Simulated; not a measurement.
# H6Al6Sr3, r2SCAN: a self-consistent calculation at fixed positions

Program: an electronic-structure code (development build), plane waves with its own PAW datasets. The cell is a slab in vacuum. It was generated, and needn't be a real material.

## Input

Lengths are in Å, energies in eV and positions fractional. Keys for the starting density, mixing and convergence are left out.

```yaml
crystal:
  lattice:
    - [4.630928, 0.0, 0.0]
    - [0.048749, -4.802273, 0.0]
    - [0.0, 0.0, 27.73907756]
  atoms:
    - { symbol: H, position: [0.443623, 0.103509, 0.31421278] }
    - { symbol: H, position: [0.939202, 0.088601, 0.45129264] }
    - { symbol: H, position: [0.428683, 0.070158, 0.59161473] }
    - { symbol: H, position: [0.951914, 0.908752, 0.36049251] }
    - { symbol: H, position: [0.44128, 0.889272, 0.50044107] }
    - { symbol: H, position: [0.940081, 0.93612, 0.65005442] }
    - { symbol: Al, position: [0.443263, 0.458478, 0.30642692] }
    - { symbol: Al, position: [0.965345, 0.448446, 0.45306746] }
    - { symbol: Al, position: [0.451833, 0.41641, 0.60250846] }
    - { symbol: Al, position: [0.956349, 0.512504, 0.36070636] }
    - { symbol: Al, position: [0.46593, 0.529985, 0.50434455] }
    - { symbol: Al, position: [0.940568, 0.510405, 0.64555792] }
    - { symbol: Sr, position: [0.40284, 0.031327, 0.40461756] }
    - { symbol: Sr, position: [0.924107, 0.01636, 0.5485308] }
    - { symbol: Sr, position: [0.444702, 0.967582, 0.69357308] }
kpoints:
  mp_grid: { grid: [4, 4, 1], shift: [0.5, 0.5, 0.0] }
magnetization:
  spin_polarized: false
scf:
  occupations: { method: gaussian, width: 0.2019 }
  lower_state_search: "off"
hamiltonian:
  pseudopotentials: { kind: paw }
  xc: r2scan
efield:
  axis: 3
  dipole_correction: true
basis:
  ecutwfc: 500
```

## Result

- Free energy: -14004.3890 eV per cell, -933.6259 eV per atom (its zero depends on the PAW datasets)
- Energy extrapolated to zero smearing: -14004.3571 eV per cell
- Valence electrons: 54
- k-points at the start of the run: 8
- Spin: not polarised

Electrons near each atom are the smooth valence density's integral over a sphere (radii in Å: H 0.66, Al 1.40, Sr 1.40). The spheres may overlap, only waves up to 11 Å⁻¹ are summed, and the values aren't ionic charges.

| Atom | Electrons |
|---|---|
| H 1 | 0.67 |
| H 2 | 0.67 |
| H 3 | 0.68 |
| H 4 | 0.63 |
| H 5 | 0.67 |
| H 6 | 0.61 |
| Al 7 | 1.84 |
| Al 8 | 2.13 |
| Al 9 | 2.16 |
| Al 10 | 1.98 |
| Al 11 | 2.07 |
| Al 12 | 1.94 |
| Sr 13 | 8.00 |
| Sr 14 | 7.98 |
| Sr 15 | 7.94 |

Long-wave Fourier components of the smooth valence density, as its integral over the cell times exp(-iG·r), in electrons:

| h k l | d, Å | Re | Im |
|---|---|---|---|
| 0 0 1 | 27.739 | -38.3 | 4.30 |
| 0 0 2 | 13.870 | 7.66 | -1.78 |
| 0 0 3 | 9.246 | 9.32 | -4.00 |
| 0 0 4 | 6.935 | -5.72 | 4.17 |
| 0 0 5 | 5.548 | -2.14 | 3.14 |
| 0 1 0 | 4.802 | 15.5 | -1.91 |
| 0 1 1 | 4.732 | -13.1 | 6.67 |
| 0 1 -1 | 4.732 | -8.89 | -2.53 |
| 1 0 0 | 4.631 | -5.45 | -3.04 |
| 0 0 6 | 4.623 | 0.45 | -10.5 |
| 1 0 1 | 4.567 | -0.32 | 0.17 |
| 1 0 -1 | 4.567 | 2.19 | 1.98 |
| 0 1 2 | 4.538 | 3.93 | -3.99 |
| 0 1 -2 | 4.538 | 0.68 | 0.03 |

This state isn't known to be the ground state.
